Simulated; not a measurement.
# GdOs2Ge2, PBE: a self-consistent calculation at fixed positions

Program: an electronic-structure code (development build), plane waves with its own PAW datasets. The cell is a known structure type with other elements put in, then strained and with its atoms displaced. It was generated, and needn't be a real material.

## Input

Lengths are in Å, energies in eV and positions fractional. Keys for the starting density, mixing and convergence are left out.

```yaml
crystal:
  lattice:
    - [0.009061, 4.343255, -0.018418]
    - [4.314437, 0.009061, -0.030456]
    - [2.197434, 2.197738, -5.088694]
  atoms:
    - { symbol: Gd, position: [0.997302, 0.979328, 0.036564] }
    - { symbol: Os, position: [0.74654, 0.249836, 0.450638] }
    - { symbol: Os, position: [0.171647, 0.703831, 0.528125] }
    - { symbol: Ge, position: [0.382358, 0.297646, 0.263131] }
    - { symbol: Ge, position: [0.64937, 0.634125, 0.745847] }
kpoints:
  mp_grid: { grid: [5, 5, 4], shift: [0.5, 0.5, 0.0] }
magnetization:
  spin_polarized: false
scf:
  occupations: { method: fermi_dirac }
  lower_state_search: "off"
hamiltonian:
  pseudopotentials: { kind: paw }
  xc: pbe
basis:
  ecutwfc: 420
```

## Result

- Free energy: -40683.8746 eV per cell, -8136.7749 eV per atom (its zero depends on the PAW datasets)
- Energy extrapolated to zero smearing: -40683.4356 eV per cell
- Valence electrons: 78
- k-points at the start of the run: 51
- Spin: not polarised

Electrons near each atom are the smooth valence density's integral over a sphere (radii in Å: Gd 1.40, Os 1.40, Ge 1.40). The spheres may overlap, only waves up to 11 Å⁻¹ are summed, and the values aren't ionic charges.

| Atom | Electrons |
|---|---|
| Gd 1 | 15.83 |
| Os 2 | 15.01 |
| Os 3 | 15.09 |
| Ge 4 | 13.67 |
| Ge 5 | 13.68 |

Long-wave Fourier components of the smooth valence density, as its integral over the cell times exp(-iG·r), in electrons:

| h k l | d, Å | Re | Im |
|---|---|---|---|
| 0 0 1 | 5.064 | -12.5 | -4.97 |
| 1 0 1 | 4.004 | -2.74 | -0.68 |
| 0 1 1 | 3.989 | -7.88 | -5.28 |
| 1 0 0 | 3.979 | 3.38 | 3.06 |
| 0 1 0 | 3.949 | -1.23 | -1.14 |
| 1 1 1 | 3.067 | 13.0 | -7.72 |
| 1 -1 0 | 3.054 | 10.4 | -9.26 |
| 0 1 2 | 2.677 | 24.5 | 0.10 |
| 1 0 2 | 2.676 | 18.1 | -7.72 |
| 1 0 -1 | 2.655 | 15.8 | -0.14 |
| 1 1 2 | 2.642 | 26.1 | 5.41 |
| 0 1 -1 | 2.641 | 30.2 | 7.59 |
| 1 -1 -1 | 2.620 | 26.6 | 0.99 |
| 1 -1 1 | 2.611 | 19.2 | 1.32 |

This state isn't known to be the ground state.
